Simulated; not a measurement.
# F6KTl2Mo, PBE: a self-consistent calculation at fixed positions

Program: an electronic-structure code (development build), plane waves with its own PAW datasets. The cell is disordered. It was generated, and needn't be a real material.

## Input

Lengths are in Å, energies in eV and positions fractional. Keys for the starting density, mixing and convergence are left out.

```yaml
crystal:
  lattice:
    - [6.05685, -0.907073, -0.269839]
    - [1.402508, 4.303394, 0.070419]
    - [0.073903, -0.174553, 6.706283]
  atoms:
    - { symbol: F, position: [0.689676, 0.796671, 0.347248] }
    - { symbol: F, position: [0.17922, 0.506265, 0.144932] }
    - { symbol: F, position: [0.887894, 0.937454, 0.545075] }
    - { symbol: F, position: [0.56087, 0.7704, 0.92229] }
    - { symbol: F, position: [0.988408, 0.752575, 0.309879] }
    - { symbol: F, position: [0.486625, 0.488654, 0.090571] }
    - { symbol: K, position: [0.295286, 0.249287, 0.726858] }
    - { symbol: Tl, position: [0.926942, 0.897162, 0.957152] }
    - { symbol: Tl, position: [0.314321, 0.982237, 0.237383] }
    - { symbol: Mo, position: [0.760384, 0.471882, 0.641952] }
kpoints:
  mp_grid: { grid: [3, 4, 3], shift: [0.0, 0.5, 0.5] }
magnetization:
  spin_polarized: false
scf:
  occupations: { method: fermi_dirac }
  lower_state_search: "off"
hamiltonian:
  pseudopotentials: { kind: paw }
  xc: pbe
basis:
  ecutwfc: 420
```

## Result

- Free energy: -34218.6363 eV per cell, -3421.8636 eV per atom (its zero depends on the PAW datasets)
- Energy extrapolated to zero smearing: -34218.4197 eV per cell
- Valence electrons: 91
- k-points at the start of the run: 18
- Spin: not polarised

Electrons near each atom are the smooth valence density's integral over a sphere (radii in Å: F 0.96, K 1.40, Tl 1.40, Mo 1.40). The spheres may overlap, only waves up to 11 Å⁻¹ are summed, and the values aren't ionic charges.

| Atom | Electrons |
|---|---|
| F 1 | 6.62 |
| F 2 | 6.63 |
| F 3 | 6.62 |
| F 4 | 6.63 |
| F 5 | 6.62 |
| F 6 | 6.61 |
| K 7 | 7.85 |
| Tl 8 | 11.19 |
| Tl 9 | 11.19 |
| Mo 10 | 12.02 |

Long-wave Fourier components of the smooth valence density, as its integral over the cell times exp(-iG·r), in electrons:

| h k l | d, Å | Re | Im |
|---|---|---|---|
| 0 0 1 | 6.706 | 5.99 | -6.85 |
| 1 0 0 | 6.044 | 3.36 | 6.27 |
| 1 0 -1 | 4.555 | 6.86 | -12.3 |
| 0 1 0 | 4.465 | 2.70 | 19.0 |
| 1 0 1 | 4.427 | -19.9 | -10.7 |
| 1 1 0 | 3.912 | -6.39 | 3.79 |
| 0 1 -1 | 3.718 | -15.0 | 9.21 |
| 0 1 1 | 3.715 | 11.8 | -1.14 |
| 1 1 -1 | 3.408 | -1.09 | 2.34 |
| 0 0 2 | 3.353 | -5.45 | -6.84 |
| 1 1 1 | 3.351 | 11.4 | 5.60 |
| 1 -1 0 | 3.338 | 22.1 | -7.54 |
| 2 0 0 | 3.022 | -3.91 | 9.39 |
| 1 -1 -1 | 3.007 | 3.22 | 3.51 |

This state isn't known to be the ground state.
